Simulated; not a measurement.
# Sr3C6S6, a composed functional: a self-consistent calculation at fixed positions

Program: an electronic-structure code (development build), plane waves with its own PAW datasets. The cell is a known structure type with other elements put in, then strained and with its atoms displaced. It was generated, and needn't be a real material.

## Input

Lengths are in Å, energies in eV and positions fractional. Keys for the starting density, mixing and convergence are left out.

```yaml
crystal:
  lattice:
    - [9.084219, -0.036254, -0.138719]
    - [-4.573502, 7.856795, 0.123963]
    - [-0.061241, 0.027835, 4.00488]
  atoms:
    - { symbol: Sr, position: [0.493628, 0.498282, 0.50092] }
    - { symbol: Sr, position: [0.007553, 0.504486, 0.503838] }
    - { symbol: Sr, position: [0.495423, 0.991814, 0.481231] }
    - { symbol: C, position: [0.911658, 0.827523, 0.982394] }
    - { symbol: C, position: [0.075582, 0.895636, 0.992007] }
    - { symbol: C, position: [0.179037, 0.089348, 0.00237] }
    - { symbol: C, position: [0.08672, 0.162159, 0.998283] }
    - { symbol: C, position: [0.910727, 0.088945, 0.004499] }
    - { symbol: C, position: [0.826145, 0.912404, 0.007688] }
    - { symbol: S, position: [0.81654, 0.610635, 0.001539] }
    - { symbol: S, position: [0.21003, 0.793574, 0.993827] }
    - { symbol: S, position: [0.399385, 0.202347, 0.997516] }
    - { symbol: S, position: [0.201541, 0.405508, 0.987014] }
    - { symbol: S, position: [0.791627, 0.205988, 0.025855] }
    - { symbol: S, position: [0.587821, 0.79535, 0.992214] }
kpoints:
  mp_grid: { grid: [3, 3, 5], shift: [0.5, 0.0, 0.0] }
magnetization:
  spin_polarized: false
scf:
  occupations: { method: gaussian, width: 0.0163 }
  lower_state_search: "off"
hamiltonian:
  pseudopotentials: { kind: paw }
  xc: { exchange: r2scan, correlation: pbesol }
basis:
  ecutwfc: 500
```

## Result

- Free energy: -17663.6914 eV per cell, -1177.5794 eV per atom (its zero depends on the PAW datasets)
- Energy extrapolated to zero smearing: -17663.6914 eV per cell
- Valence electrons: 90
- k-points at the start of the run: 23
- Spin: not polarised

Electrons near each atom are the smooth valence density's integral over a sphere (radii in Å: Sr 1.40, C 1.06, S 1.32). The spheres may overlap, only waves up to 11 Å⁻¹ are summed, and the values aren't ionic charges.

| Atom | Electrons |
|---|---|
| Sr 1 | 7.98 |
| Sr 2 | 8.00 |
| Sr 3 | 8.00 |
| C 4 | 5.04 |
| C 5 | 4.58 |
| C 6 | 4.69 |
| C 7 | 4.72 |
| C 8 | 4.58 |
| C 9 | 4.66 |
| S 10 | 5.75 |
| S 11 | 5.53 |
| S 12 | 5.69 |
| S 13 | 5.50 |
| S 14 | 5.50 |
| S 15 | 5.53 |

Long-wave Fourier components of the smooth valence density, as its integral over the cell times exp(-iG·r), in electrons:

| h k l | d, Å | Re | Im |
|---|---|---|---|
| 1 -1 0 | 7.884 | 4.17 | 0.51 |
| 0 1 0 | 7.838 | 4.70 | 1.43 |
| 1 0 0 | 7.832 | 4.92 | -1.34 |
| 1 -2 0 | 4.544 | -5.95 | 0.40 |
| 2 -1 0 | 4.540 | -5.72 | -1.08 |
| 1 1 0 | 4.514 | -6.66 | 1.31 |
| 0 0 1 | 4.003 | 22.1 | -0.25 |
| 2 -2 0 | 3.942 | 11.4 | -0.73 |
| 0 2 0 | 3.919 | 9.37 | 0.05 |
| 2 0 0 | 3.916 | 11.0 | 1.58 |
| 1 -1 -1 | 3.619 | 14.8 | -1.77 |
| 1 0 -1 | 3.593 | 14.5 | -0.39 |
| 0 1 1 | 3.585 | 14.6 | -0.80 |
| 0 1 -1 | 3.545 | 16.1 | 1.26 |

This state isn't known to be the ground state.
